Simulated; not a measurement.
# YbNi2Ge2, r2SCAN +U: a self-consistent calculation at fixed positions

Program: an electronic-structure code (development build), plane waves with its own PAW datasets. The cell is strained, with displaced atoms. It was generated, and needn't be a real material.

## Input

Lengths are in Å, energies in eV and positions fractional. Keys for the starting density, mixing and convergence are left out.

```yaml
crystal:
  lattice:
    - [-0.118015, 4.080781, 0.02085]
    - [4.052217, -0.118015, -0.009878]
    - [1.979116, 1.956023, -5.108831]
  atoms:
    - { symbol: Yb, position: [0.015663, 0.021897, 0.004715] }
    - { symbol: Ni, position: [0.777785, 0.247361, 0.499311] }
    - { symbol: Ni, position: [0.220232, 0.794369, 0.48221] }
    - { symbol: Ge, position: [0.37141, 0.374171, 0.192814] }
    - { symbol: Ge, position: [0.654064, 0.643297, 0.728835] }
kpoints:
  mp_grid: { grid: [5, 5, 4], shift: [0.5, 0.0, 0.0] }
magnetization:
  spin_polarized: true
scf:
  occupations: { method: fermi_dirac }
hamiltonian:
  pseudopotentials: { kind: paw }
  xc: r2scan
  hubbard:
    projectors: all-electron-ortho-atomic
    sites:
      - { species: Ni, l: d, u: 3.13, j: 0.83 }
      - { species: Yb, l: f, u: 5.86, j: 0.55 }
basis:
  ecutwfc: 500
```

## Result

- Free energy: -34101.6865 eV per cell, -6820.3373 eV per atom (its zero depends on the PAW datasets)
- Energy extrapolated to zero smearing: -34101.6528 eV per cell
- Valence electrons: 88
- k-points at the start of the run: 51
- Spin: collinear
- Total spin moment of the cell: about 1.2 μB

Electrons near each atom are the smooth valence density's integral over a sphere (radii in Å: Yb 1.40, Ni 1.38, Ge 1.40). The spheres may overlap, only waves up to 11 Å⁻¹ are summed, and the values aren't ionic charges. The spin moments are the program's own, from other spheres that don't overlap.

| Atom | Electrons | Spin moment, μB |
|---|---|---|
| Yb 1 | 22.19 | 0.00 |
| Ni 2 | 17.71 | 0.61 |
| Ni 3 | 17.76 | 0.59 |
| Ge 4 | 13.24 | 0.02 |
| Ge 5 | 13.37 | 0.01 |

Long-wave Fourier components of the smooth valence density, as the integral over the cell of the density times exp(-iG·r), in electrons:

| h k l | d, Å | Re | Im |
|---|---|---|---|
| 0 0 1 | 5.114 | -9.11 | -1.83 |
| 1 0 0 | 3.799 | 10.2 | -0.72 |
| 1 0 1 | 3.773 | -6.66 | -5.87 |
| 0 1 1 | 3.769 | -2.00 | -6.28 |
| 0 1 0 | 3.758 | 8.35 | -2.35 |
| 1 -1 0 | 2.959 | 10.1 | -3.38 |
| 1 1 1 | 2.792 | 6.76 | -0.41 |
| 1 0 -1 | 2.628 | 23.7 | -4.88 |
| 0 1 2 | 2.613 | 23.5 | 0.62 |
| 1 0 2 | 2.602 | 29.2 | 1.62 |
| 0 1 -1 | 2.602 | 21.3 | -4.18 |
| 1 -1 -1 | 2.573 | 40.2 | 2.63 |
| 0 0 2 | 2.557 | 24.4 | -6.15 |
| 1 -1 1 | 2.550 | 40.2 | 5.26 |

This state isn't known to be the ground state.
